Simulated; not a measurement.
# Si4Tb2Co2, PBE: a self-consistent calculation at fixed positions

Program: an electronic-structure code (development build), plane waves with its own PAW datasets. The cell matches entry 1541017 of the Crystallography Open Database, at 1.003 times its volume per atom.

## Input

Lengths are in Å, energies in eV and positions fractional. Keys for the starting density, mixing and convergence are left out.

```yaml
crystal:
  lattice:
    - [2.02259493, 8.14944088, 0.0]
    - [2.02259493, -8.14944088, 0.0]
    - [0.0, 0.0, -3.97611831]
  atoms:
    - { symbol: Si, position: [0.2638, 0.7362, 0.25], spin: 0.0 }
    - { symbol: Si, position: [0.7362, 0.2638, 0.75], spin: 0.0 }
    - { symbol: Tb, position: [0.1117, 0.8883, 0.75], spin: 6.0 }
    - { symbol: Tb, position: [0.8883, 0.1117, 0.25], spin: -6.0 }
    - { symbol: Si, position: [0.4456, 0.5544, 0.75], spin: 0.0 }
    - { symbol: Si, position: [0.5544, 0.4456, 0.25], spin: 0.0 }
    - { symbol: Co, position: [0.6827, 0.3173, 0.25], spin: 3.0 }
    - { symbol: Co, position: [0.3173, 0.6827, 0.75], spin: -3.0 }
kpoints:
  mp_grid: { grid: [5, 5, 5], shift: [0.5, 0.5, 0.0] }
magnetization:
  spin_polarized: true
scf:
  occupations: { method: fermi_dirac }
hamiltonian:
  pseudopotentials: { kind: paw }
  xc: pbe
basis:
  ecutwfc: 420
```

## Result

- Free energy: -32688.2119 eV per cell, -4086.0265 eV per atom (its zero depends on the PAW datasets)
- Energy extrapolated to zero smearing: -32687.9956 eV per cell
- Valence electrons: 88
- k-points at the start of the run: 63 (the crystal's symmetry wasn't imposed)
- Spin: collinear
- Total spin moment of the cell: about 0.0 μB

Electrons near each atom are the smooth valence density's integral over a sphere (radii in Å: Si 1.40, Tb 1.40, Co 1.39). The spheres may overlap, only waves up to 11 Å⁻¹ are summed, and the values aren't ionic charges. The spin moments are the program's own, from other spheres that don't overlap.

| Atom | Electrons | Spin moment, μB |
|---|---|---|
| Si 1 | 3.89 | 0.00 |
| Si 2 | 3.89 | 0.00 |
| Tb 3 | 16.83 | 5.90 |
| Tb 4 | 16.83 | -5.91 |
| Si 5 | 3.57 | 0.01 |
| Si 6 | 3.57 | -0.01 |
| Co 7 | 17.51 | 0.06 |
| Co 8 | 17.51 | -0.06 |

Long-wave Fourier components of the smooth valence density, as its integral over the cell times exp(-iG·r), in electrons:

| h k l | d, Å | Re | Im |
|---|---|---|---|
| 1 -1 0 | 8.149 | -17.2 | 0.00 |
| 2 -2 0 | 4.075 | -25.5 | 0.00 |
| 0 1 0 | 3.926 | 5.40 | 0.00 |
| 1 0 0 | 3.926 | 5.40 | 0.00 |
| 1 -1 1 | 3.574 | 3.56 | 0.00 |
| 1 -1 -1 | 3.574 | -3.56 | 0.00 |
| 1 -2 0 | 3.245 | 12.1 | 0.00 |
| 2 -1 0 | 3.245 | 12.1 | 0.00 |
| 2 -2 1 | 2.846 | 29.2 | 0.00 |
| 2 -2 -1 | 2.846 | -29.2 | 0.00 |
| 0 1 1 | 2.794 | -35.0 | 0.00 |
| 0 1 -1 | 2.794 | 35.0 | 0.00 |
| 1 0 1 | 2.794 | 35.0 | 0.00 |
| 1 0 -1 | 2.794 | -35.0 | 0.00 |

This state isn't known to be the ground state. An open f shell has many self-consistent states, and a run often ends in a higher one.
